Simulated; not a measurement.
# AgCd2Au, r2SCAN: a self-consistent calculation at fixed positions

Program: an electronic-structure code (development build), plane waves with its own PAW datasets. The cell is strained, with displaced atoms. It was generated, and needn't be a real material.

## Input

Lengths are in Å, energies in eV and positions fractional. Keys for the starting density, mixing and convergence are left out.

```yaml
crystal:
  lattice:
    - [-0.058956, 3.52819, 3.386062]
    - [3.109065, 0.043802, 3.283304]
    - [3.127868, 3.444234, 0.025]
  atoms:
    - { symbol: Ag, position: [0.006904, 0.075269, 0.897006] }
    - { symbol: Cd, position: [0.287794, 0.288248, 0.245409] }
    - { symbol: Cd, position: [0.724574, 0.779834, 0.736067] }
    - { symbol: Au, position: [0.52754, 0.524566, 0.41531] }
kpoints:
  mp_grid: { grid: [5, 5, 5], shift: [0.0, 0.0, 0.5] }
magnetization:
  spin_polarized: false
scf:
  occupations: { method: cold, width: 0.0235 }
  lower_state_search: "off"
hamiltonian:
  pseudopotentials: { kind: paw }
  xc: r2scan
basis:
  ecutwfc: 500
```

## Result

- Free energy: -37303.4611 eV per cell, -9325.8653 eV per atom (its zero depends on the PAW datasets)
- Energy extrapolated to zero smearing: -37303.4610 eV per cell
- Valence electrons: 78
- k-points at the start of the run: 63
- Spin: not polarised

Electrons near each atom are the smooth valence density's integral over a sphere (radii in Å: Ag 1.40, Cd 1.40, Au 1.40). The spheres may overlap, only waves up to 11 Å⁻¹ are summed, and the values aren't ionic charges.

| Atom | Electrons |
|---|---|
| Ag 1 | 18.20 |
| Cd 2 | 18.97 |
| Cd 3 | 18.90 |
| Au 4 | 18.01 |

Long-wave Fourier components of the smooth valence density, as its integral over the cell times exp(-iG·r), in electrons:

| h k l | d, Å | Re | Im |
|---|---|---|---|
| 1 0 0 | 3.908 | -5.35 | 2.04 |
| 1 1 1 | 3.812 | 8.38 | -2.45 |
| 0 0 1 | 3.785 | -1.30 | 1.66 |
| 0 1 0 | 3.752 | -1.60 | -4.30 |
| 1 0 1 | 3.462 | -4.88 | 12.0 |
| 1 1 0 | 3.320 | -3.22 | -3.82 |
| 0 1 1 | 3.147 | -3.15 | 11.1 |
| 2 1 1 | 2.442 | 39.9 | -3.51 |
| 0 1 -1 | 2.353 | 32.6 | -20.8 |
| 1 -1 0 | 2.342 | 39.4 | 7.82 |
| 1 1 2 | 2.316 | 34.2 | 10.1 |
| 1 0 -1 | 2.312 | 35.6 | -14.1 |
| 1 2 1 | 2.257 | 36.3 | -10.9 |
| 2 0 1 | 2.094 | 8.18 | 3.16 |

This state isn't known to be the ground state.
